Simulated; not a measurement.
# Al2K2O4, BLYP: a self-consistent calculation at fixed positions

Program: an electronic-structure code (development build), plane waves with its own PAW datasets. The cell is strained, with displaced atoms. It was generated, and needn't be a real material.

## Input

Lengths are in Å, energies in eV and positions fractional. Keys for the starting density, mixing and convergence are left out.

```yaml
crystal:
  lattice:
    - [0.070921, 3.6899, 3.698752]
    - [4.013272, -0.098684, 3.868357]
    - [4.188271, 4.034504, -0.273684]
  atoms:
    - { symbol: Al, position: [0.129349, 0.120618, 0.129224] }
    - { symbol: Al, position: [0.860905, 0.880811, 0.883829] }
    - { symbol: K, position: [0.368318, 0.379196, 0.367755] }
    - { symbol: K, position: [0.630426, 0.614083, 0.62821] }
    - { symbol: O, position: [0.004983, 0.994919, 0.000858] }
    - { symbol: O, position: [0.485411, 0.011076, 0.001347] }
    - { symbol: O, position: [0.002422, 0.999781, 0.503534] }
    - { symbol: O, position: [0.998138, 0.501888, 0.99609] }
kpoints:
  mp_grid: { grid: [4, 4, 4], shift: [0.0, 0.0, 0.5] }
magnetization:
  spin_polarized: false
scf:
  occupations: { method: gaussian, width: 0.0276 }
  lower_state_search: "off"
hamiltonian:
  pseudopotentials: { kind: paw }
  xc: blyp
basis:
  ecutwfc: 420
```

## Result

- Free energy: -6455.9939 eV per cell, -806.9992 eV per atom (its zero depends on the PAW datasets)
- Energy extrapolated to zero smearing: -6455.9939 eV per cell
- Valence electrons: 48
- k-points at the start of the run: 32
- Spin: not polarised

Electrons near each atom are the smooth valence density's integral over a sphere (radii in Å: Al 1.40, K 1.40, O 0.95). The spheres may overlap, only waves up to 11 Å⁻¹ are summed, and the values aren't ionic charges.

| Atom | Electrons |
|---|---|
| Al 1 | 5.37 |
| Al 2 | 5.03 |
| K 3 | 7.81 |
| K 4 | 7.81 |
| O 5 | 5.90 |
| O 6 | 5.99 |
| O 7 | 5.75 |
| O 8 | 5.82 |

Long-wave Fourier components of the smooth valence density, as the integral over the cell of the density times exp(-iG·r), in electrons:

| h k l | d, Å | Re | Im |
|---|---|---|---|
| 0 0 1 | 4.884 | 4.03 | -0.02 |
| 0 1 0 | 4.612 | 3.19 | -0.36 |
| 1 1 1 | 4.445 | -3.33 | 0.35 |
| 1 0 0 | 4.341 | 3.77 | -0.69 |
| 0 1 1 | 4.059 | 0.32 | -0.24 |
| 1 1 0 | 3.901 | 0.03 | -0.19 |
| 1 0 1 | 3.888 | -0.91 | -0.26 |
| 0 1 -1 | 2.922 | 10.6 | 0.07 |
| 1 1 2 | 2.895 | -10.5 | -0.99 |
| 1 0 -1 | 2.842 | 10.2 | -0.69 |
| 1 2 1 | 2.784 | -9.92 | 0.04 |
| 1 -1 0 | 2.728 | 9.63 | -1.30 |
| 2 1 1 | 2.612 | -9.01 | 0.00 |
| 0 1 2 | 2.514 | 14.0 | -0.29 |

This state isn't known to be the ground state.
